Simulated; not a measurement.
# Co2F6, r2SCAN with spin-orbit coupling: a self-consistent calculation at fixed positions

Program: an electronic-structure code (development build), plane waves with its own PAW datasets. The cell is a known structure type with other elements put in, at an estimated volume. It was generated, and needn't be a real material.

## Input

Lengths are in Å, energies in eV and positions fractional. Keys for the starting density, mixing and convergence are left out.

```yaml
crystal:
  lattice:
    - [0.0, 3.827942, 3.827942]
    - [3.827942, 0.0, 3.827942]
    - [3.827942, 3.827942, 0.0]
  atoms:
    - { symbol: Co, position: [0.0, 0.0, 0.0], spin: 3, spin_axis: [0.0, 0.70711, 0.70711] }
    - { symbol: Co, position: [0.5, 0.5, 0.5], spin: 3, spin_axis: [0.0, 0.70711, 0.70711] }
    - { symbol: F, position: [0.724, 0.276, 0.276] }
    - { symbol: F, position: [0.276, 0.724, 0.276] }
    - { symbol: F, position: [0.276, 0.724, 0.724] }
    - { symbol: F, position: [0.724, 0.276, 0.724] }
    - { symbol: F, position: [0.276, 0.276, 0.724] }
    - { symbol: F, position: [0.724, 0.724, 0.276] }
kpoints:
  mp_grid: { grid: [4, 4, 4], shift: [0.0, 0.0, 0.0] }
magnetization:
  noncollinear: true
  spin_orbit: true
scf:
  occupations: { method: gaussian, width: 0.2506 }
hamiltonian:
  pseudopotentials: { kind: paw_fr }
  xc: r2scan
basis:
  ecutwfc: 500
```

## Result

- Free energy: -15116.3569 eV per cell, -1889.5446 eV per atom (its zero depends on the PAW datasets)
- Energy extrapolated to zero smearing: -15116.3216 eV per cell
- Valence electrons: 76
- k-points at the start of the run: 18
- Spin: spinor wavefunctions
- Total spin moment of the cell: about (0.0, 2.8, 2.8) μB

Electrons near each atom are the smooth valence density's integral over a sphere (radii in Å: Co 1.39, F 0.96). The spheres may overlap, only waves up to 11 Å⁻¹ are summed, and the values aren't ionic charges. The spin moments are the program's own, under a smooth weight round each atom that overlaps its neighbours', so an atom can show some of a neighbour's spin and they needn't add up to the total.

| Atom | Electrons | Spin moment (x, y, z), μB |
|---|---|---|
| Co 1 | 15.78 | 0.00, 1.96, 1.96 |
| Co 2 | 20.15 | 0.00, 0.54, 0.54 |
| F 3 | 6.80 | 0.00, 0.10, 0.10 |
| F 4 | 6.78 | 0.00, 0.15, 0.15 |
| F 5 | 6.80 | 0.00, 0.10, 0.10 |
| F 6 | 6.78 | 0.00, 0.15, 0.15 |
| F 7 | 6.78 | 0.00, 0.15, 0.15 |
| F 8 | 6.78 | 0.00, 0.15, 0.15 |

Long-wave Fourier components of the smooth valence density, as the integral over the cell of the density times exp(-iG·r), in electrons:

| h k l | d, Å | Re | Im |
|---|---|---|---|
| 0 0 1 | 4.420 | -6.17 | 0.00 |
| 0 1 0 | 4.420 | -6.17 | 0.00 |
| 1 0 0 | 4.420 | -6.16 | 0.00 |
| 1 1 1 | 4.420 | -6.16 | 0.00 |
| 0 1 1 | 3.828 | 39.6 | 0.00 |
| 1 0 1 | 3.828 | 39.7 | 0.00 |
| 1 1 0 | 3.828 | 39.7 | 0.00 |
| 1 1 2 | 2.707 | 14.0 | 0.00 |
| 1 -1 0 | 2.707 | 14.0 | 0.00 |
| 0 1 -1 | 2.707 | 14.0 | 0.00 |
| 1 0 -1 | 2.707 | 14.0 | 0.00 |
| 1 2 1 | 2.707 | 14.0 | 0.00 |
| 2 1 1 | 2.707 | 14.1 | 0.00 |
| 0 1 2 | 2.308 | 1.55 | 0.00 |

A later search on this cell and these settings reached a state 5.2 meV per atom lower, so the state above isn't the ground state.
